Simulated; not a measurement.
# K4N4C4S4, PBE: a self-consistent calculation at fixed positions

Program: an electronic-structure code (development build), plane waves with its own PAW datasets. The cell matches entry 1010625 of the Crystallography Open Database, at 1.012 times its volume per atom.

## Input

Lengths are in Å, energies in eV and positions fractional. Keys for the starting density, mixing and convergence are left out.

```yaml
crystal:
  lattice:
    - [6.68651, 0.0, 0.0]
    - [0.0, 7.610172, 0.0]
    - [0.0, 0.0, 6.661411]
  atoms:
    - { symbol: K, position: [0.212, 0.0, 0.75] }
    - { symbol: K, position: [0.788, 0.5, 0.25] }
    - { symbol: K, position: [0.788, 0.0, 0.25] }
    - { symbol: K, position: [0.212, 0.5, 0.75] }
    - { symbol: "N", position: [0.08, 0.25, 0.4] }
    - { symbol: "N", position: [0.92, 0.25, 0.9] }
    - { symbol: "N", position: [0.08, 0.75, 0.1] }
    - { symbol: "N", position: [0.92, 0.75, 0.6] }
    - { symbol: C, position: [0.205, 0.25, 0.28] }
    - { symbol: C, position: [0.795, 0.25, 0.78] }
    - { symbol: C, position: [0.205, 0.75, 0.22] }
    - { symbol: C, position: [0.795, 0.75, 0.72] }
    - { symbol: S, position: [0.385, 0.25, 0.095] }
    - { symbol: S, position: [0.615, 0.25, 0.595] }
    - { symbol: S, position: [0.385, 0.75, 0.405] }
    - { symbol: S, position: [0.615, 0.75, 0.905] }
kpoints:
  mp_grid: { grid: [3, 3, 3], shift: [0.0, 0.0, 0.0] }
magnetization:
  spin_polarized: false
scf:
  occupations: { method: fermi_dirac }
  lower_state_search: "off"
hamiltonian:
  pseudopotentials: { kind: paw }
  xc: pbe
basis:
  ecutwfc: 420
```

## Result

- Free energy: -12305.0999 eV per cell, -769.0687 eV per atom (its zero depends on the PAW datasets)
- Energy extrapolated to zero smearing: -12305.0999 eV per cell
- Valence electrons: 96
- k-points at the start of the run: 8
- Spin: not polarised

Electrons near each atom are the smooth valence density's integral over a sphere (radii in Å: K 1.40, N 1.02, C 1.06, S 1.32). The spheres may overlap, only waves up to 11 Å⁻¹ are summed, and the values aren't ionic charges.

| Atom | Electrons |
|---|---|
| K 1 | 7.83 |
| K 2 | 7.83 |
| K 3 | 7.83 |
| K 4 | 7.83 |
| N 5 | 5.35 |
| N 6 | 5.35 |
| N 7 | 5.35 |
| N 8 | 5.35 |
| C 9 | 4.80 |
| C 10 | 4.80 |
| C 11 | 4.80 |
| C 12 | 4.80 |
| S 13 | 5.52 |
| S 14 | 5.52 |
| S 15 | 5.52 |
| S 16 | 5.52 |

Long-wave Fourier components of the smooth valence density, as its integral over the cell times exp(-iG·r), in electrons:

| h k l | d, Å | Re | Im |
|---|---|---|---|
| 1 0 0 | 6.686 | 12.2 | 0.00 |
| 1 0 1 | 4.719 | 3.44 | 0.00 |
| 1 0 -1 | 4.719 | -3.44 | 0.00 |
| 1 1 1 | 4.011 | -0.18 | 0.00 |
| 1 1 -1 | 4.011 | -0.18 | 0.00 |
| 1 -1 1 | 4.011 | 0.18 | 0.00 |
| 1 -1 -1 | 4.011 | 0.18 | 0.00 |
| 0 2 0 | 3.805 | -17.0 | 0.00 |
| 2 0 0 | 3.343 | -18.3 | 0.00 |
| 0 0 2 | 3.331 | -21.8 | 0.00 |
| 1 2 0 | 3.307 | -1.66 | 0.00 |
| 1 -2 0 | 3.307 | -1.66 | 0.00 |
| 0 1 2 | 3.051 | 6.41 | 0.00 |
| 0 1 -2 | 3.051 | -6.41 | 0.00 |

This state isn't known to be the ground state.
